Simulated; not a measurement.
# P2Cs2N2, r2SCAN: a self-consistent calculation at fixed positions

Program: an electronic-structure code (development build), plane waves with its own PAW datasets. The cell is a known structure type with other elements put in, at an estimated volume. It was generated, and needn't be a real material.

## Input

Lengths are in Å, energies in eV and positions fractional. Keys for the starting density, mixing and convergence are left out.

```yaml
crystal:
  lattice:
    - [4.204807, 0.0, 0.0]
    - [0.0, 4.204807, 0.0]
    - [0.0, 0.0, 8.583505]
  atoms:
    - { symbol: P, position: [0.0, 0.5, 0.15] }
    - { symbol: P, position: [0.5, 0.0, 0.85] }
    - { symbol: Cs, position: [0.0, 0.5, 0.655] }
    - { symbol: Cs, position: [0.5, 0.0, 0.345] }
    - { symbol: "N", position: [0.0, 0.0, 0.0] }
    - { symbol: "N", position: [0.5, 0.5, 0.0] }
kpoints:
  mp_grid: { grid: [4, 4, 2], shift: [0.0, 0.0, 0.5] }
magnetization:
  spin_polarized: false
scf:
  occupations: { method: cold, width: 0.0395 }
  lower_state_search: "off"
hamiltonian:
  pseudopotentials: { kind: paw }
  xc: r2scan
total_charge: 1
basis:
  ecutwfc: 500
```

## Result

- Free energy: -13659.5442 eV per cell, -2276.5907 eV per atom (its zero depends on the PAW datasets)
- Energy extrapolated to zero smearing: -13659.5442 eV per cell
- Valence electrons: 37
- k-points at the start of the run: 6
- Spin: not polarised

Electrons near each atom are the smooth valence density's integral over a sphere (radii in Å: P 1.39, Cs 1.40, N 1.02). The spheres may overlap, only waves up to 11 Å⁻¹ are summed, and the values aren't ionic charges.

| Atom | Electrons |
|---|---|
| P 1 | 3.85 |
| P 2 | 3.85 |
| Cs 3 | 6.65 |
| Cs 4 | 6.65 |
| N 5 | 4.24 |
| N 6 | 4.24 |

Long-wave Fourier components of the smooth valence density, as its integral over the cell times exp(-iG·r), in electrons:

| h k l | d, Å | Re | Im |
|---|---|---|---|
| 0 0 1 | 8.584 | 6.30 | 0.00 |
| 0 0 2 | 4.292 | 2.56 | 0.00 |
| 0 1 1 | 3.776 | 0.00 | -3.02 |
| 0 1 -1 | 3.776 | 0.00 | 3.02 |
| 1 0 1 | 3.776 | 0.00 | 3.02 |
| 1 0 -1 | 3.776 | 0.00 | -3.02 |
| 0 1 2 | 3.003 | 0.00 | 8.56 |
| 0 1 -2 | 3.003 | 0.00 | -8.56 |
| 1 0 2 | 3.003 | 0.00 | -8.56 |
| 1 0 -2 | 3.003 | 0.00 | 8.56 |
| 1 1 0 | 2.973 | -2.60 | 0.00 |
| 1 -1 0 | 2.973 | -2.60 | 0.00 |
| 0 0 3 | 2.861 | 8.66 | 0.00 |
| 1 1 1 | 2.809 | 7.58 | 0.00 |

This state isn't known to be the ground state.
